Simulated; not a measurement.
# KTmS2, LDA +U with spin-orbit coupling: a self-consistent calculation at fixed positions

Program: an electronic-structure code (development build), plane waves with its own PAW datasets. The cell is a known structure type with other elements put in, then strained and with its atoms displaced. It was generated, and needn't be a real material.

## Input

Lengths are in Å, energies in eV and positions fractional. Keys for the starting density, mixing and convergence are left out.

```yaml
crystal:
  lattice:
    - [1.861459, 3.386939, -0.159069]
    - [-1.861917, 3.387204, -0.160776]
    - [0.003518, -2.622172, 7.322287]
  atoms:
    - { symbol: K, position: [0.98492, 0.986681, 0.9883] }
    - { symbol: Tm, position: [0.493404, 0.487248, 0.498847], spin: 2, spin_axis: [0.93174, 0.33548, 0.13899] }
    - { symbol: S, position: [0.235633, 0.261166, 0.685331] }
    - { symbol: S, position: [0.80264, 0.708758, 0.302765] }
kpoints:
  mp_grid: { grid: [6, 6, 3], shift: [0.0, 0.0, 0.0] }
magnetization:
  noncollinear: true
  spin_orbit: true
scf:
  occupations: { method: fermi_dirac, width: 0.0424 }
hamiltonian:
  pseudopotentials: { kind: paw_fr }
  xc: lda
  hubbard:
    projectors: all-electron-ortho-atomic
    sites: [{ species: Tm, l: f, u_eff: 6.51 }]
basis:
  ecutwfc: 420
```

## Result

- Free energy: -15938.2527 eV per cell, -3984.5632 eV per atom (its zero depends on the PAW datasets)
- Energy extrapolated to zero smearing: -15938.2527 eV per cell
- Valence electrons: 44
- k-points at the start of the run: 108
- Spin: spinor wavefunctions
- Total spin moment of the cell: about (0.2, 0.2, -1.6) μB

Electrons near each atom are the smooth valence density's integral over a sphere (radii in Å: K 1.40, Tm 1.40, S 1.32). The spheres may overlap, only waves up to 11 Å⁻¹ are summed, and the values aren't ionic charges. The spin moments are the program's own, under a smooth weight round each atom that overlaps its neighbours', so an atom can show some of a neighbour's spin and they needn't add up to the total.

| Atom | Electrons | Spin moment (x, y, z), μB |
|---|---|---|
| K 1 | 7.90 | 0.00, 0.00, 0.00 |
| Tm 2 | 20.97 | 0.16, 0.20, -1.55 |
| S 3 | 5.51 | 0.00, 0.00, -0.01 |
| S 4 | 5.48 | 0.00, 0.00, -0.01 |

Eigenvalues of the Hubbard occupation matrices (spin and orbital together):

- Tm 2 4f: 0.02 0.04 1.00 1.00 1.00 1.00 1.00 1.00 1.00 1.00 1.00 1.00 1.00 1.00

Long-wave Fourier components of the smooth valence density, as its integral over the cell times exp(-iG·r), in electrons:

| h k l | d, Å | Re | Im |
|---|---|---|---|
| 0 0 1 | 7.191 | -17.1 | 0.27 |
| 0 0 2 | 3.595 | 17.7 | 0.71 |
| 1 1 -1 | 3.385 | -8.87 | -1.45 |
| 1 0 0 | 3.202 | -9.53 | -0.33 |
| 0 1 0 | 3.201 | -11.7 | -0.94 |
| 0 1 -1 | 3.163 | 16.3 | 0.94 |
| 1 0 -1 | 3.161 | 15.6 | 1.59 |
| 1 1 0 | 3.135 | 15.2 | 3.04 |
| 1 1 -2 | 2.995 | 24.7 | 1.40 |
| 1 0 1 | 2.735 | 22.9 | 1.16 |
| 0 1 1 | 2.733 | 23.6 | 2.58 |
| 0 1 -2 | 2.663 | -6.65 | -1.16 |
| 1 0 -2 | 2.661 | -7.90 | -1.05 |
| 1 1 1 | 2.541 | -8.21 | -0.74 |

This state isn't known to be the ground state. An open f shell has many self-consistent states, and a run often ends in a higher one.
